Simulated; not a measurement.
# Pd2Ga2, a composed functional: a self-consistent calculation at fixed positions

Program: an electronic-structure code (development build), plane waves with its own PAW datasets. The cell is a known structure type with other elements put in, at an estimated volume. It was generated, and needn't be a real material.

## Input

Lengths are in Å, energies in eV and positions fractional. Keys for the starting density, mixing and convergence are left out.

```yaml
crystal:
  lattice:
    - [1.86617517, 3.23230556, 0.0]
    - [-1.86617517, 3.23230556, 0.0]
    - [0.0, 0.0, 4.94513833]
  atoms:
    - { symbol: Pd, position: [0.0, 0.0, 0.0] }
    - { symbol: Pd, position: [0.0, 0.0, 0.5] }
    - { symbol: Ga, position: [0.3333, 0.3334, 0.25] }
    - { symbol: Ga, position: [0.6666, 0.6667, 0.75] }
kpoints:
  mp_grid: { grid: [6, 6, 4], shift: [0.0, 0.0, 0.0] }
magnetization:
  spin_polarized: false
scf:
  occupations: { method: fermi_dirac }
  lower_state_search: "off"
hamiltonian:
  pseudopotentials: { kind: paw }
  xc:
    exchange: { pbe: { weight: 1.0, kappa: 0.502, mu: 0.1063 } }
    correlation: { pbe: { weight: 1.0, beta: 0.0763 } }
basis:
  ecutwfc: 420
```

## Result

- Free energy: -21208.6405 eV per cell, -5302.1601 eV per atom (its zero depends on the PAW datasets)
- Energy extrapolated to zero smearing: -21208.6206 eV per cell
- Valence electrons: 62
- k-points at the start of the run: 39
- Spin: not polarised

Electrons near each atom are the smooth valence density's integral over a sphere (radii in Å: Pd 1.40, Ga 1.40). The spheres may overlap, only waves up to 11 Å⁻¹ are summed, and the values aren't ionic charges.

| Atom | Electrons |
|---|---|
| Pd 1 | 17.80 |
| Pd 2 | 17.80 |
| Ga 3 | 12.47 |
| Ga 4 | 12.47 |

Long-wave Fourier components of the smooth valence density, as the integral over the cell of the density times exp(-iG·r), in electrons:

| h k l | d, Å | Re | Im |
|---|---|---|---|
| 0 1 0 | 3.232 | 15.1 | 0.00 |
| 1 0 0 | 3.232 | 15.1 | 0.00 |
| 1 1 0 | 3.232 | 15.2 | 0.00 |
| 0 1 1 | 2.706 | -14.7 | 0.00 |
| 0 1 -1 | 2.706 | 14.7 | 0.00 |
| 1 0 1 | 2.706 | -14.7 | 0.00 |
| 1 0 -1 | 2.706 | 14.7 | 0.00 |
| 1 1 1 | 2.706 | 14.7 | 0.00 |
| 1 1 -1 | 2.706 | -14.7 | 0.00 |
| 0 0 2 | 2.473 | 3.11 | 0.00 |
| 0 1 2 | 1.964 | 21.1 | 0.00 |
| 0 1 -2 | 1.964 | 21.1 | 0.00 |
| 1 0 2 | 1.964 | 21.1 | 0.00 |
| 1 0 -2 | 1.964 | 21.1 | 0.00 |

This state isn't known to be the ground state.
